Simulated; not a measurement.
# I6Rh2, PBE with spin-orbit coupling: a self-consistent calculation at fixed positions

Program: an electronic-structure code (development build), plane waves with its own PAW datasets. The cell is a known structure type with other elements put in, at an estimated volume. It was generated, and needn't be a real material.

## Input

Lengths are in Å, energies in eV and positions fractional. Keys for the starting density, mixing and convergence are left out.

```yaml
crystal:
  lattice:
    - [3.439033, 5.953284, 0.0]
    - [3.439033, -5.953284, 0.0]
    - [2.292384, 0.0, -6.582818]
  atoms:
    - { symbol: I, position: [0.226, 0.226, 0.781] }
    - { symbol: I, position: [0.774, 0.774, 0.219] }
    - { symbol: I, position: [0.425, 0.075, 0.219] }
    - { symbol: I, position: [0.925, 0.575, 0.781] }
    - { symbol: I, position: [0.575, 0.925, 0.781] }
    - { symbol: I, position: [0.075, 0.425, 0.219] }
    - { symbol: Rh, position: [0.167, 0.833, 0.0] }
    - { symbol: Rh, position: [0.833, 0.167, 0.0] }
kpoints:
  mp_grid: { grid: [3, 3, 3], shift: [0.0, 0.0, 0.0] }
magnetization:
  noncollinear: true
  spin_orbit: true
scf:
  occupations: { method: fermi_dirac }
hamiltonian:
  pseudopotentials: { kind: paw_fr }
  xc: pbe
basis:
  ecutwfc: 420
```

## Result

- Free energy: -57907.2505 eV per cell, -7238.4063 eV per atom (its zero depends on the PAW datasets)
- Energy extrapolated to zero smearing: -57907.2446 eV per cell
- Valence electrons: 136
- k-points at the start of the run: 10
- Spin: spinor wavefunctions, with every site's spin moment under 0.01 μB

Electrons near each atom are the smooth valence density's integral over a sphere (radii in Å: I 1.40, Rh 1.40). The spheres may overlap, only waves up to 11 Å⁻¹ are summed, and the values aren't ionic charges.

| Atom | Electrons |
|---|---|
| I 1 | 15.10 |
| I 2 | 15.10 |
| I 3 | 15.10 |
| I 4 | 15.10 |
| I 5 | 15.10 |
| I 6 | 15.10 |
| Rh 7 | 16.29 |
| Rh 8 | 16.29 |

Long-wave Fourier components of the smooth valence density, as its integral over the cell times exp(-iG·r), in electrons:

| h k l | d, Å | Re | Im |
|---|---|---|---|
| 0 0 1 | 6.583 | 47.9 | 0.00 |
| 1 -1 0 | 5.953 | -20.1 | 0.00 |
| 1 0 0 | 5.702 | 19.0 | 0.00 |
| 0 1 0 | 5.702 | 19.0 | 0.00 |
| 0 1 1 | 5.100 | 17.1 | 0.00 |
| 1 0 1 | 5.100 | 17.1 | 0.00 |
| 1 -1 -1 | 4.415 | -14.4 | 0.00 |
| 1 -1 1 | 4.415 | -14.4 | 0.00 |
| 1 0 -1 | 3.801 | 11.2 | 0.00 |
| 0 1 -1 | 3.801 | 11.2 | 0.00 |
| 1 1 1 | 3.388 | 17.2 | 0.00 |
| 2 -1 0 | 3.387 | -20.1 | 0.00 |
| 1 -2 0 | 3.387 | -20.1 | 0.00 |
| 1 0 2 | 3.292 | 8.99 | 0.00 |

This state isn't known to be the ground state.
